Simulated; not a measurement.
# O6Se2Ag6N2, a composed functional: a self-consistent calculation at fixed positions

Program: an electronic-structure code (development build), plane waves with its own PAW datasets. The cell is disordered. It was generated, and needn't be a real material.

## Input

Lengths are in Å, energies in eV and positions fractional. Keys for the starting density, mixing and convergence are left out.

```yaml
crystal:
  lattice:
    - [6.639798, -0.543577, 0.464192]
    - [0.801516, 5.72968, -1.113528]
    - [-0.430509, 1.026758, 6.566506]
  atoms:
    - { symbol: O, position: [0.319385, 0.984492, 0.237494] }
    - { symbol: O, position: [0.535783, 0.98494, 0.433954] }
    - { symbol: O, position: [0.16026, 0.906907, 0.509656] }
    - { symbol: O, position: [0.237049, 0.660529, 0.706069] }
    - { symbol: O, position: [0.104103, 0.203511, 0.172623] }
    - { symbol: O, position: [0.754844, 0.341098, 0.114874] }
    - { symbol: Se, position: [0.866692, 0.129282, 0.466819] }
    - { symbol: Se, position: [0.987354, 0.298133, 0.854729] }
    - { symbol: Ag, position: [0.501939, 0.923822, 0.790128] }
    - { symbol: Ag, position: [0.697011, 0.761707, 0.160661] }
    - { symbol: Ag, position: [0.878029, 0.6782, 0.610902] }
    - { symbol: Ag, position: [0.417689, 0.401274, 0.954391] }
    - { symbol: Ag, position: [0.124076, 0.63176, 0.225959] }
    - { symbol: Ag, position: [0.283234, 0.291561, 0.521479] }
    - { symbol: "N", position: [0.581786, 0.510147, 0.428326] }
    - { symbol: "N", position: [0.664619, 0.356571, 0.683231] }
kpoints:
  mp_grid: { grid: [3, 3, 3], shift: [0.5, 0.0, 0.5] }
magnetization:
  spin_polarized: false
scf:
  occupations: { method: gaussian, width: 0.0344 }
  lower_state_search: "off"
hamiltonian:
  pseudopotentials: { kind: paw }
  xc: { exchange: r2scan, correlation: pbe }
basis:
  ecutwfc: 500
```

## Result

- Free energy: -60723.2691 eV per cell, -3795.2043 eV per atom (its zero depends on the PAW datasets)
- Energy extrapolated to zero smearing: -60723.2656 eV per cell
- Valence electrons: 192
- k-points at the start of the run: 14
- Spin: not polarised

Electrons near each atom are the smooth valence density's integral over a sphere (radii in Å: O 0.95, Se 1.40, Ag 1.40, N 1.02). The spheres may overlap, only waves up to 11 Å⁻¹ are summed, and the values aren't ionic charges.

| Atom | Electrons |
|---|---|
| O 1 | 5.27 |
| O 2 | 5.37 |
| O 3 | 5.35 |
| O 4 | 5.36 |
| O 5 | 5.34 |
| O 6 | 5.34 |
| Se 7 | 14.56 |
| Se 8 | 14.66 |
| Ag 9 | 17.78 |
| Ag 10 | 17.81 |
| Ag 11 | 17.85 |
| Ag 12 | 17.81 |
| Ag 13 | 17.80 |
| Ag 14 | 17.84 |
| N 15 | 4.24 |
| N 16 | 4.36 |

Long-wave Fourier components of the smooth valence density, as its integral over the cell times exp(-iG·r), in electrons:

| h k l | d, Å | Re | Im |
|---|---|---|---|
| 1 0 0 | 6.672 | 1.23 | -3.05 |
| 0 0 1 | 6.653 | -14.0 | 3.13 |
| 0 1 0 | 5.880 | -11.1 | -2.11 |
| 1 0 -1 | 4.726 | -15.7 | 10.1 |
| 1 0 1 | 4.696 | -16.9 | -9.25 |
| 1 1 0 | 4.508 | -28.0 | 4.75 |
| 0 1 -1 | 4.508 | -29.2 | 0.01 |
| 1 -1 0 | 4.321 | 4.29 | 11.2 |
| 0 1 1 | 4.311 | -3.37 | -0.65 |
| 1 1 -1 | 3.801 | -4.06 | -2.78 |
| 1 -1 1 | 3.673 | -4.51 | 5.66 |
| 1 1 1 | 3.667 | 7.11 | -14.4 |
| 1 -1 -1 | 3.577 | -0.64 | 19.4 |
| 2 0 0 | 3.336 | -0.47 | 7.67 |

This state isn't known to be the ground state.
